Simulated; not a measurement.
# IrC2N2, BLYP: a self-consistent calculation at fixed positions

Program: an electronic-structure code (development build), plane waves with its own PAW datasets. The system is an isolated atom, molecule or cluster in a periodic box.

## Input

Lengths are in Å, energies in eV and positions fractional. Keys for the starting density, mixing and convergence are left out.

```yaml
crystal:
  lattice:
    - [14.816357, 0.0, 0.0]
    - [0.0, 12.788983, 0.0]
    - [0.0, 0.0, 12.432234]
  atoms:
    - { symbol: Ir, position: [0.506644477, 0.432344729, 0.582006326] }
    - { symbol: C, position: [0.599179634, 0.53449553, 0.524611571] }
    - { symbol: "N", position: [0.64926632, 0.59366625, 0.495613731] }
    - { symbol: C, position: [0.408520893, 0.416252974, 0.476997034] }
    - { symbol: "N", position: [0.35073368, 0.40633375, 0.417993674] }
kpoints:
  mp_grid: { grid: [1, 1, 1], shift: [0.0, 0.0, 0.0] }
magnetization:
  spin_polarized: false
scf:
  occupations: { method: fermi_dirac, width: 0.0628 }
  lower_state_search: "off"
hamiltonian:
  pseudopotentials: { kind: paw }
  xc: blyp
total_charge: 1
basis:
  ecutwfc: 420
```

## Result

- Free energy: -13220.2619 eV per cell, -2644.0524 eV per atom (its zero depends on the PAW datasets)
- Energy extrapolated to zero smearing: -13220.1296 eV per cell
- Valence electrons: 34
- k-points at the start of the run: 1
- Spin: not polarised

Electrons near each atom are the smooth valence density's integral over a sphere (radii in Å: Ir 1.40, C 1.06, N 1.02). The spheres may overlap, only waves up to 11 Å⁻¹ are summed, and the values aren't ionic charges.

| Atom | Electrons |
|---|---|
| Ir 1 | 15.57 |
| C 2 | 4.76 |
| N 3 | 5.21 |
| C 4 | 4.76 |
| N 5 | 5.16 |

Long-wave Fourier components of the smooth valence density, as its integral over the cell times exp(-iG·r), in electrons:

| h k l | d, Å | Re | Im |
|---|---|---|---|
| 1 0 0 | 14.816 | -27.9 | 0.81 |
| 0 1 0 | 12.789 | -29.4 | -7.48 |
| 0 0 1 | 12.432 | -30.3 | 5.10 |
| 1 1 0 | 9.681 | 18.8 | 6.24 |
| 1 -1 0 | 9.681 | 29.8 | -8.12 |
| 1 0 1 | 9.524 | 22.0 | -7.21 |
| 1 0 -1 | 9.524 | 27.4 | 4.78 |
| 0 1 1 | 8.914 | 27.6 | 1.34 |
| 0 1 -1 | 8.914 | 24.8 | 10.9 |
| 1 1 1 | 7.638 | -16.0 | 2.04 |
| 1 1 -1 | 7.638 | -16.8 | -11.5 |
| 1 -1 1 | 7.638 | -22.4 | 11.4 |
| 1 -1 -1 | 7.638 | -30.8 | 3.06 |
| 2 0 0 | 7.408 | 14.5 | -1.36 |

This state isn't known to be the ground state.
